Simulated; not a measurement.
# P10La2, a composed functional: a self-consistent calculation at fixed positions

Program: an electronic-structure code (development build), plane waves with its own PAW datasets. The cell is a slab in vacuum. It was generated, and needn't be a real material.

## Input

Lengths are in Å, energies in eV and positions fractional. Keys for the starting density, mixing and convergence are left out.

```yaml
crystal:
  lattice:
    - [5.488249, 0.0, 0.0]
    - [-1.269558, 4.638422, 0.0]
    - [0.0, 0.0, 25.13252168]
  atoms:
    - { symbol: P, position: [0.577907, 0.218674, 0.52959352] }
    - { symbol: P, position: [0.458566, 0.797845, 0.33911731] }
    - { symbol: La, position: [0.118256, 0.483522, 0.53086545] }
    - { symbol: La, position: [0.87656, 0.545456, 0.33820721] }
    - { symbol: P, position: [0.881539, 0.787974, 0.45944546] }
    - { symbol: P, position: [0.119827, 0.194066, 0.64164432] }
    - { symbol: P, position: [0.111596, 0.190027, 0.42631153] }
    - { symbol: P, position: [0.9227, 0.791927, 0.60599618] }
    - { symbol: P, position: [0.534366, 0.859628, 0.47323254] }
    - { symbol: P, position: [0.423111, 0.125368, 0.66179279] }
    - { symbol: P, position: [0.503534, 0.137245, 0.40043723] }
    - { symbol: P, position: [0.516103, 0.888479, 0.59752734] }
kpoints:
  mp_grid: { grid: [4, 4, 1], shift: [0.0, 0.0, 0.0] }
magnetization:
  spin_polarized: false
scf:
  occupations: { method: fermi_dirac, width: 0.0145 }
  lower_state_search: "off"
hamiltonian:
  pseudopotentials: { kind: paw }
  xc: { exchange: r2scan, correlation: pbesol }
efield:
  axis: 3
  dipole_correction: true
  amplitude: -0.086
basis:
  ecutwfc: 500
```

## Result

- Free energy: -20169.6960 eV per cell, -1680.8080 eV per atom (its zero depends on the PAW datasets)
- Energy extrapolated to zero smearing: -20169.6958 eV per cell
- Valence electrons: 72
- k-points at the start of the run: 10
- Spin: not polarised

Electrons near each atom are the smooth valence density's integral over a sphere (radii in Å: P 1.39, La 1.40). The spheres may overlap, only waves up to 11 Å⁻¹ are summed, and the values aren't ionic charges.

| Atom | Electrons |
|---|---|
| P 1 | 4.72 |
| P 2 | 4.56 |
| La 3 | 8.28 |
| La 4 | 8.12 |
| P 5 | 4.96 |
| P 6 | 5.09 |
| P 7 | 4.65 |
| P 8 | 4.60 |
| P 9 | 5.01 |
| P 10 | 5.08 |
| P 11 | 4.70 |
| P 12 | 4.76 |

Long-wave Fourier components of the smooth valence density, as its integral over the cell times exp(-iG·r), in electrons:

| h k l | d, Å | Re | Im |
|---|---|---|---|
| 0 0 1 | 25.133 | -55.4 | -3.56 |
| 0 0 2 | 12.566 | 19.8 | 2.18 |
| 0 0 3 | 8.377 | 6.97 | 2.89 |
| 0 0 4 | 6.283 | -10.3 | -5.92 |
| 1 0 0 | 5.293 | 1.43 | -0.30 |
| 1 0 1 | 5.180 | 4.37 | 0.05 |
| 1 0 -1 | 5.180 | -7.48 | 1.53 |
| 0 0 5 | 5.027 | -1.08 | 3.70 |
| 1 0 2 | 4.878 | -4.77 | -1.63 |
| 1 0 -2 | 4.878 | 7.92 | -1.72 |
| 0 1 0 | 4.638 | 1.10 | 1.32 |
| 0 1 1 | 4.561 | 3.77 | 4.89 |
| 0 1 -1 | 4.561 | -5.69 | -6.39 |
| 1 0 3 | 4.475 | 0.47 | 3.51 |

This state isn't known to be the ground state.
